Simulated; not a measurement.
# ScMn4Al8, r2SCAN: a self-consistent calculation at fixed positions

Program: an electronic-structure code (development build), plane waves with its own PAW datasets. The cell is strained, with displaced atoms. It was generated, and needn't be a real material.

## Input

Lengths are in Å, energies in eV and positions fractional. Keys for the starting density, mixing and convergence are left out.

```yaml
crystal:
  lattice:
    - [0.089328, 0.03473, 5.159857]
    - [4.492131, -4.427899, 2.627235]
    - [4.3069, 4.331996, -2.472439]
  atoms:
    - { symbol: Sc, position: [0.986709, 0.032788, 0.984667] }
    - { symbol: Mn, position: [0.475179, 0.978753, 0.46092] }
    - { symbol: Mn, position: [0.481264, 0.480709, 0.989629] }
    - { symbol: Mn, position: [0.988712, 0.983184, 0.506934] }
    - { symbol: Mn, position: [0.944608, 0.509332, 0.005467] }
    - { symbol: Al, position: [0.486046, 0.770455, 0.768516] }
    - { symbol: Al, position: [0.300344, 0.22082, 0.778863] }
    - { symbol: Al, position: [0.51862, 0.203959, 0.188818] }
    - { symbol: Al, position: [0.725019, 0.760117, 0.264491] }
    - { symbol: Al, position: [0.051954, 0.335614, 0.33629] }
    - { symbol: Al, position: [0.392727, 0.653409, 0.366986] }
    - { symbol: Al, position: [0.048077, 0.642881, 0.662098] }
    - { symbol: Al, position: [0.613657, 0.345886, 0.651859] }
kpoints:
  mp_grid: { grid: [4, 3, 3], shift: [0.5, 0.0, 0.5] }
magnetization:
  spin_polarized: false
scf:
  occupations: { method: fermi_dirac }
  lower_state_search: "off"
hamiltonian:
  pseudopotentials: { kind: paw }
  xc: r2scan
basis:
  ecutwfc: 500
```

## Result

- Free energy: -22079.2174 eV per cell, -1698.4013 eV per atom (its zero depends on the PAW datasets)
- Energy extrapolated to zero smearing: -22079.0570 eV per cell
- Valence electrons: 95
- k-points at the start of the run: 18
- Spin: not polarised

Electrons near each atom are the smooth valence density's integral over a sphere (radii in Å: Sc 1.40, Mn 1.40, Al 1.40). The spheres may overlap, only waves up to 11 Å⁻¹ are summed, and the values aren't ionic charges.

| Atom | Electrons |
|---|---|
| Sc 1 | 9.39 |
| Mn 2 | 14.93 |
| Mn 3 | 14.91 |
| Mn 4 | 14.69 |
| Mn 5 | 14.70 |
| Al 6 | 2.39 |
| Al 7 | 2.40 |
| Al 8 | 2.36 |
| Al 9 | 2.66 |
| Al 10 | 2.28 |
| Al 11 | 2.34 |
| Al 12 | 2.33 |
| Al 13 | 2.30 |

Long-wave Fourier components of the smooth valence density, as its integral over the cell times exp(-iG·r), in electrons:

| h k l | d, Å | Re | Im |
|---|---|---|---|
| 0 1 0 | 6.288 | 5.74 | 0.44 |
| 0 0 1 | 6.150 | 6.16 | -1.17 |
| 1 1 0 | 4.518 | 6.67 | -2.61 |
| 1 0 0 | 4.476 | 4.54 | 1.67 |
| 1 1 -1 | 4.421 | 7.84 | -6.42 |
| 0 1 1 | 4.397 | -38.9 | -8.62 |
| 0 1 -1 | 4.396 | -40.1 | -3.93 |
| 1 0 -1 | 4.382 | 4.96 | 1.94 |
| 1 2 0 | 3.184 | 7.54 | -4.71 |
| 1 1 1 | 3.167 | 4.39 | 5.08 |
| 1 0 1 | 3.152 | 5.64 | 6.41 |
| 1 2 -1 | 3.149 | 6.19 | -4.26 |
| 0 2 0 | 3.144 | 44.6 | 3.48 |
| 1 -1 0 | 3.140 | 7.19 | -2.92 |

This state isn't known to be the ground state.
